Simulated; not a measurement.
# Pb4Mg4Ba2, a composed functional: a self-consistent calculation at fixed positions

Program: an electronic-structure code (development build), plane waves with its own PAW datasets. The cell is strained, with displaced atoms. It was generated, and needn't be a real material.

## Input

Lengths are in Å, energies in eV and positions fractional. Keys for the starting density, mixing and convergence are left out.

```yaml
crystal:
  lattice:
    - [4.897403, 0.023097, -0.01022]
    - [0.023097, 4.898769, 0.015291]
    - [-0.024753, 0.037034, 11.889256]
  atoms:
    - { symbol: Pb, position: [0.985705, 0.54002, 0.862338] }
    - { symbol: Pb, position: [0.510803, 0.99187, 0.118341] }
    - { symbol: Mg, position: [0.012284, 0.022576, 0.998034] }
    - { symbol: Mg, position: [0.503459, 0.509692, 0.00769] }
    - { symbol: Mg, position: [0.983638, 0.487253, 0.620963] }
    - { symbol: Mg, position: [0.487776, 0.016546, 0.364817] }
    - { symbol: Ba, position: [0.978809, 0.465223, 0.245146] }
    - { symbol: Ba, position: [0.509389, 0.963101, 0.749846] }
    - { symbol: Pb, position: [0.991465, 0.02804, 0.5112] }
    - { symbol: Pb, position: [0.521781, 0.500968, 0.505228] }
kpoints:
  mp_grid: { grid: [4, 4, 2], shift: [0.5, 0.5, 0.5] }
magnetization:
  spin_polarized: false
scf:
  occupations: { method: fermi_dirac }
  lower_state_search: "off"
hamiltonian:
  pseudopotentials: { kind: paw }
  xc: { exchange: { b88: 0.51, slater: 0.49 }, correlation: pbesol }
basis:
  ecutwfc: 420
```

## Result

- Free energy: -66353.2365 eV per cell, -6635.3237 eV per atom (its zero depends on the PAW datasets)
- Energy extrapolated to zero smearing: -66353.1716 eV per cell
- Valence electrons: 116
- k-points at the start of the run: 16
- Spin: not polarised

Electrons near each atom are the smooth valence density's integral over a sphere (radii in Å: Pb 1.40, Mg 1.40, Ba 1.40). The spheres may overlap, only waves up to 11 Å⁻¹ are summed, and the values aren't ionic charges.

| Atom | Electrons |
|---|---|
| Pb 1 | 12.22 |
| Pb 2 | 12.27 |
| Mg 3 | 8.95 |
| Mg 4 | 8.97 |
| Mg 5 | 9.13 |
| Mg 6 | 8.93 |
| Ba 7 | 7.36 |
| Ba 8 | 7.37 |
| Pb 9 | 12.18 |
| Pb 10 | 12.18 |

Long-wave Fourier components of the smooth valence density, as its integral over the cell times exp(-iG·r), in electrons:

| h k l | d, Å | Re | Im |
|---|---|---|---|
| 0 0 1 | 11.889 | -1.94 | 1.58 |
| 0 0 2 | 5.944 | 24.9 | -3.65 |
| 0 1 0 | 4.899 | 0.05 | -0.72 |
| 1 0 0 | 4.897 | -0.02 | 4.75 |
| 0 1 1 | 4.539 | -2.69 | -10.1 |
| 1 0 -1 | 4.535 | -0.41 | -17.5 |
| 1 0 1 | 4.521 | -2.27 | 14.6 |
| 0 1 -1 | 4.519 | 5.89 | 18.5 |
| 0 0 3 | 3.963 | -5.94 | 1.02 |
| 0 1 2 | 3.792 | -1.29 | -4.72 |
| 1 0 -2 | 3.788 | -2.21 | -2.56 |
| 1 0 2 | 3.772 | 0.66 | 3.35 |
| 0 1 -2 | 3.769 | 2.40 | -0.31 |
| 1 1 0 | 3.480 | -8.35 | -6.42 |

This state isn't known to be the ground state.
